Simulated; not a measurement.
# Cs2InNaTe6, PBE: a self-consistent calculation at fixed positions

Program: an electronic-structure code (development build), plane waves with its own PAW datasets. The cell is a known structure type with other elements put in, then strained and with its atoms displaced. It was generated, and needn't be a real material.

## Input

Lengths are in Å, energies in eV and positions fractional. Keys for the starting density, mixing and convergence are left out.

```yaml
crystal:
  lattice:
    - [0.09417, 5.436056, 5.346761]
    - [5.373134, 0.034024, 5.406907]
    - [5.362372, 5.485439, 0.044786]
  atoms:
    - { symbol: Cs, position: [0.249354, 0.251304, 0.255072] }
    - { symbol: Cs, position: [0.760526, 0.763616, 0.745864] }
    - { symbol: In, position: [0.005946, 0.989583, 0.996175] }
    - { symbol: Na, position: [0.479388, 0.507929, 0.505247] }
    - { symbol: Te, position: [0.779499, 0.231456, 0.236664] }
    - { symbol: Te, position: [0.217672, 0.770555, 0.244991] }
    - { symbol: Te, position: [0.226508, 0.775481, 0.781571] }
    - { symbol: Te, position: [0.789886, 0.237098, 0.751974] }
    - { symbol: Te, position: [0.237568, 0.215595, 0.773889] }
    - { symbol: Te, position: [0.763167, 0.791336, 0.227149] }
kpoints:
  mp_grid: { grid: [3, 3, 3], shift: [0.0, 0.0, 0.5] }
magnetization:
  spin_polarized: false
scf:
  occupations: { method: fermi_dirac, width: 0.0166 }
  lower_state_search: "off"
hamiltonian:
  pseudopotentials: { kind: paw }
  xc: pbe
basis:
  ecutwfc: 420
```

## Result

- Free energy: -60300.9673 eV per cell, -6030.0967 eV per atom (its zero depends on the PAW datasets)
- Energy extrapolated to zero smearing: -60300.9633 eV per cell
- Valence electrons: 136
- k-points at the start of the run: 14
- Spin: not polarised

Electrons near each atom are the smooth valence density's integral over a sphere (radii in Å: Cs 1.40, In 1.40, Na 1.40, Te 1.40). The spheres may overlap, only waves up to 11 Å⁻¹ are summed, and the values aren't ionic charges.

| Atom | Electrons |
|---|---|
| Cs 1 | 6.72 |
| Cs 2 | 6.72 |
| In 3 | 12.66 |
| Na 4 | 8.45 |
| Te 5 | 14.14 |
| Te 6 | 14.19 |
| Te 7 | 14.34 |
| Te 8 | 14.17 |
| Te 9 | 14.22 |
| Te 10 | 14.26 |

Long-wave Fourier components of the smooth valence density, as its integral over the cell times exp(-iG·r), in electrons:

| h k l | d, Å | Re | Im |
|---|---|---|---|
| 1 1 1 | 6.270 | 14.2 | -0.33 |
| 0 1 0 | 6.218 | 16.7 | 0.83 |
| 0 0 1 | 6.199 | 11.1 | 0.30 |
| 1 0 0 | 6.124 | 16.5 | -1.72 |
| 1 0 1 | 5.443 | 33.4 | -0.76 |
| 1 1 0 | 5.354 | 33.8 | 0.16 |
| 0 1 1 | 5.319 | 33.5 | 1.87 |
| 1 1 2 | 3.834 | 3.68 | 3.39 |
| 0 1 -1 | 3.823 | 4.24 | 1.80 |
| 1 2 1 | 3.811 | 5.09 | 2.14 |
| 2 1 1 | 3.811 | 4.42 | -0.23 |
| 1 -1 0 | 3.775 | 4.27 | 0.86 |
| 1 0 -1 | 3.737 | 3.35 | -1.18 |
| 2 1 2 | 3.288 | -2.17 | -0.66 |

This state isn't known to be the ground state.
